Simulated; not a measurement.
# MnI2, r2SCAN: a self-consistent calculation at fixed positions

Program: an electronic-structure code (development build), plane waves with its own PAW datasets. The cell matches entry 9009110 of the Crystallography Open Database, at 1.048 times its volume per atom.

## Input

Lengths are in Å, energies in eV and positions fractional. Keys for the starting density, mixing and convergence are left out.

```yaml
crystal:
  lattice:
    - [4.225765, 0.0, 0.0]
    - [-2.112883, 3.659625, 0.0]
    - [0.0, 0.0, 6.927817]
  atoms:
    - { symbol: Mn, position: [0.0, 0.0, 0.0] }
    - { symbol: I, position: [0.33333, 0.66667, 0.25] }
    - { symbol: I, position: [0.66667, 0.33333, 0.75] }
kpoints:
  mp_grid: { grid: [5, 5, 3], shift: [0.0, 0.0, 0.5] }
magnetization:
  spin_polarized: false
scf:
  occupations: { method: fermi_dirac }
  lower_state_search: "off"
hamiltonian:
  pseudopotentials: { kind: paw }
  xc: r2scan
basis:
  ecutwfc: 500
```

## Result

- Free energy: -18958.5396 eV per cell, -6319.5132 eV per atom (its zero depends on the PAW datasets)
- Energy extrapolated to zero smearing: -18958.4206 eV per cell
- Valence electrons: 49
- k-points at the start of the run: 12
- Spin: not polarised

Electrons near each atom are the smooth valence density's integral over a sphere (radii in Å: Mn 1.40, I 1.40). The spheres may overlap, only waves up to 11 Å⁻¹ are summed, and the values aren't ionic charges.

| Atom | Electrons |
|---|---|
| Mn 1 | 13.79 |
| I 2 | 15.03 |
| I 3 | 15.03 |

Long-wave Fourier components of the smooth valence density, as its integral over the cell times exp(-iG·r), in electrons:

| h k l | d, Å | Re | Im |
|---|---|---|---|
| 0 0 1 | 6.928 | 13.8 | 0.00 |
| 0 1 0 | 3.660 | -0.28 | 0.00 |
| 1 0 0 | 3.660 | -0.28 | 0.00 |
| 1 -1 0 | 3.660 | -0.28 | 0.00 |
| 0 0 2 | 3.464 | -11.4 | 0.00 |
| 0 1 1 | 3.236 | 29.3 | 0.00 |
| 0 1 -1 | 3.236 | -7.85 | 0.00 |
| 1 0 1 | 3.236 | -7.85 | 0.00 |
| 1 0 -1 | 3.236 | 29.3 | 0.00 |
| 1 -1 1 | 3.236 | 29.3 | 0.00 |
| 1 -1 -1 | 3.236 | -7.85 | 0.00 |
| 0 1 2 | 2.516 | 17.7 | 0.00 |
| 0 1 -2 | 2.516 | 17.7 | 0.00 |
| 1 0 2 | 2.516 | 17.7 | 0.00 |

This state isn't known to be the ground state.
